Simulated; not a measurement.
# Os2Cr6, r2SCAN: a self-consistent calculation at fixed positions

Program: an electronic-structure code (development build), plane waves with its own PAW datasets. The cell matches entry 1525450 of the Crystallography Open Database, at 1.039 times its volume per atom.

## Input

Lengths are in Å, energies in eV and positions fractional. Keys for the starting density, mixing and convergence are left out.

```yaml
crystal:
  lattice:
    - [4.737249, 0.0, 0.0]
    - [0.0, 4.737249, 0.0]
    - [0.0, 0.0, 4.737249]
  atoms:
    - { symbol: Os, position: [0.0, 0.0, 0.0] }
    - { symbol: Os, position: [0.5, 0.5, 0.5] }
    - { symbol: Cr, position: [0.25, 0.0, 0.5] }
    - { symbol: Cr, position: [0.5, 0.75, 0.0] }
    - { symbol: Cr, position: [0.75, 0.0, 0.5] }
    - { symbol: Cr, position: [0.5, 0.25, 0.0] }
    - { symbol: Cr, position: [0.0, 0.5, 0.75] }
    - { symbol: Cr, position: [0.0, 0.5, 0.25] }
kpoints:
  mp_grid: { grid: [4, 4, 4], shift: [0.5, 0.5, 0.5] }
magnetization:
  spin_polarized: false
scf:
  occupations: { method: fermi_dirac }
  lower_state_search: "off"
hamiltonian:
  pseudopotentials: { kind: paw }
  xc: r2scan
basis:
  ecutwfc: 500
```

## Result

- Free energy: -43089.3855 eV per cell, -5386.1732 eV per atom (its zero depends on the PAW datasets)
- Energy extrapolated to zero smearing: -43089.2218 eV per cell
- Valence electrons: 116
- k-points at the start of the run: 4
- Spin: not polarised

Electrons near each atom are the smooth valence density's integral over a sphere (radii in Å: Os 1.40, Cr 1.40). The spheres may overlap, only waves up to 11 Å⁻¹ are summed, and the values aren't ionic charges.

| Atom | Electrons |
|---|---|
| Os 1 | 15.06 |
| Os 2 | 15.06 |
| Cr 3 | 13.72 |
| Cr 4 | 13.72 |
| Cr 5 | 13.72 |
| Cr 6 | 13.72 |
| Cr 7 | 13.72 |
| Cr 8 | 13.72 |

Long-wave Fourier components of the smooth valence density, as its integral over the cell times exp(-iG·r), in electrons:

| h k l | d, Å | Re | Im |
|---|---|---|---|
| 0 1 1 | 3.350 | 0.04 | 0.00 |
| 0 1 -1 | 3.350 | 0.04 | 0.00 |
| 1 0 1 | 3.350 | 0.04 | 0.00 |
| 1 0 -1 | 3.350 | 0.04 | 0.00 |
| 1 1 0 | 3.350 | 0.04 | 0.00 |
| 1 -1 0 | 3.350 | 0.04 | 0.00 |
| 0 0 2 | 2.369 | 29.1 | 0.00 |
| 0 2 0 | 2.369 | 29.1 | 0.00 |
| 2 0 0 | 2.369 | 29.1 | 0.00 |
| 0 1 2 | 2.119 | 27.7 | 0.00 |
| 0 1 -2 | 2.119 | 27.7 | 0.00 |
| 0 2 1 | 2.119 | -27.7 | 0.00 |
| 0 2 -1 | 2.119 | -27.7 | 0.00 |
| 1 0 2 | 2.119 | -27.7 | 0.00 |

This state isn't known to be the ground state.
